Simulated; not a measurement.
# C2Cl6F6Pb2, r2SCAN: a self-consistent calculation at fixed positions

Program: an electronic-structure code (development build), plane waves with its own PAW datasets. The cell is a crystal's, with a point defect. It was generated, and needn't be a real material.

## Input

Lengths are in Å, energies in eV and positions fractional. Keys for the starting density, mixing and convergence are left out.

```yaml
crystal:
  lattice:
    - [6.118116, 5.229998, 0.198051]
    - [6.093465, -5.199407, 0.087586]
    - [0.157323, -0.072451, -6.467736]
  atoms:
    - { symbol: C, position: [0.354486, 0.354259, 0.242548] }
    - { symbol: C, position: [0.645035, 0.645355, 0.755914] }
    - { symbol: Cl, position: [0.301919, 0.950067, 0.192422] }
    - { symbol: Cl, position: [0.048841, 0.703081, 0.806975] }
    - { symbol: Cl, position: [0.703775, 0.048498, 0.809507] }
    - { symbol: F, position: [0.949081, 0.300469, 0.192575] }
    - { symbol: F, position: [0.371708, 0.370783, 0.026057] }
    - { symbol: F, position: [0.632876, 0.63107, 0.972939] }
    - { symbol: Cl, position: [0.17165, 0.172515, 0.639638] }
    - { symbol: Cl, position: [0.828499, 0.827651, 0.358575] }
    - { symbol: Pb, position: [0.191172, 0.193577, 0.320627] }
    - { symbol: Pb, position: [0.80743, 0.803876, 0.684112] }
    - { symbol: F, position: [0.519924, 0.292024, 0.31594] }
    - { symbol: F, position: [0.707611, 0.480239, 0.68272] }
    - { symbol: Cl, position: [0.481775, 0.70614, 0.683281] }
    - { symbol: F, position: [0.288797, 0.515073, 0.315106] }
kpoints:
  mp_grid: { grid: [3, 3, 3], shift: [0.5, 0.0, 0.5] }
magnetization:
  spin_polarized: true
scf:
  occupations: { method: fermi_dirac }
hamiltonian:
  pseudopotentials: { kind: paw }
  xc: r2scan
total_charge: -1
basis:
  ecutwfc: 500
```

## Result

- Free energy: -35693.7867 eV per cell, -2230.8617 eV per atom (its zero depends on the PAW datasets)
- Energy extrapolated to zero smearing: -35693.7477 eV per cell
- Valence electrons: 121
- k-points at the start of the run: 14
- Spin: collinear
- Total spin moment of the cell: about 0.9 μB

Electrons near each atom are the smooth valence density's integral over a sphere (radii in Å: C 1.06, Cl 1.28, F 0.96, Pb 1.40). The spheres may overlap, only waves up to 11 Å⁻¹ are summed, and the values aren't ionic charges. The spin moments are the program's own, from other spheres that don't overlap.

| Atom | Electrons | Spin moment, μB |
|---|---|---|
| C 1 | 4.92 | 0.07 |
| C 2 | 5.44 | 0.00 |
| Cl 3 | 6.40 | 0.09 |
| Cl 4 | 6.45 | 0.00 |
| Cl 5 | 6.38 | 0.00 |
| F 6 | 6.68 | 0.13 |
| F 7 | 6.80 | 0.00 |
| F 8 | 6.83 | 0.00 |
| Cl 9 | 6.51 | 0.07 |
| Cl 10 | 6.44 | 0.00 |
| Pb 11 | 12.81 | 0.08 |
| Pb 12 | 13.01 | 0.00 |
| F 13 | 6.79 | 0.02 |
| F 14 | 6.80 | 0.00 |
| Cl 15 | 7.05 | 0.00 |
| F 16 | 6.81 | 0.00 |

Long-wave Fourier components of the smooth valence density, as its integral over the cell times exp(-iG·r), in electrons:

| h k l | d, Å | Re | Im |
|---|---|---|---|
| 1 0 0 | 7.951 | -6.21 | 0.59 |
| 0 1 0 | 7.911 | -7.95 | -1.16 |
| 0 0 1 | 6.468 | -5.56 | -1.39 |
| 1 1 0 | 6.107 | -17.2 | -0.49 |
| 1 -1 0 | 5.214 | 41.9 | -0.36 |
| 1 0 -1 | 5.057 | 27.1 | 0.56 |
| 0 1 1 | 5.050 | -40.1 | 0.85 |
| 1 0 1 | 4.979 | -39.6 | 0.39 |
| 0 1 -1 | 4.966 | 27.6 | -0.01 |
| 1 1 1 | 4.443 | 7.49 | -0.86 |
| 1 1 -1 | 4.439 | 3.64 | -0.23 |
| 1 -1 -1 | 4.103 | -10.2 | -0.30 |
| 1 -1 1 | 4.017 | -4.81 | 2.35 |
| 2 0 0 | 3.975 | -20.5 | 0.33 |

This state isn't known to be the ground state.
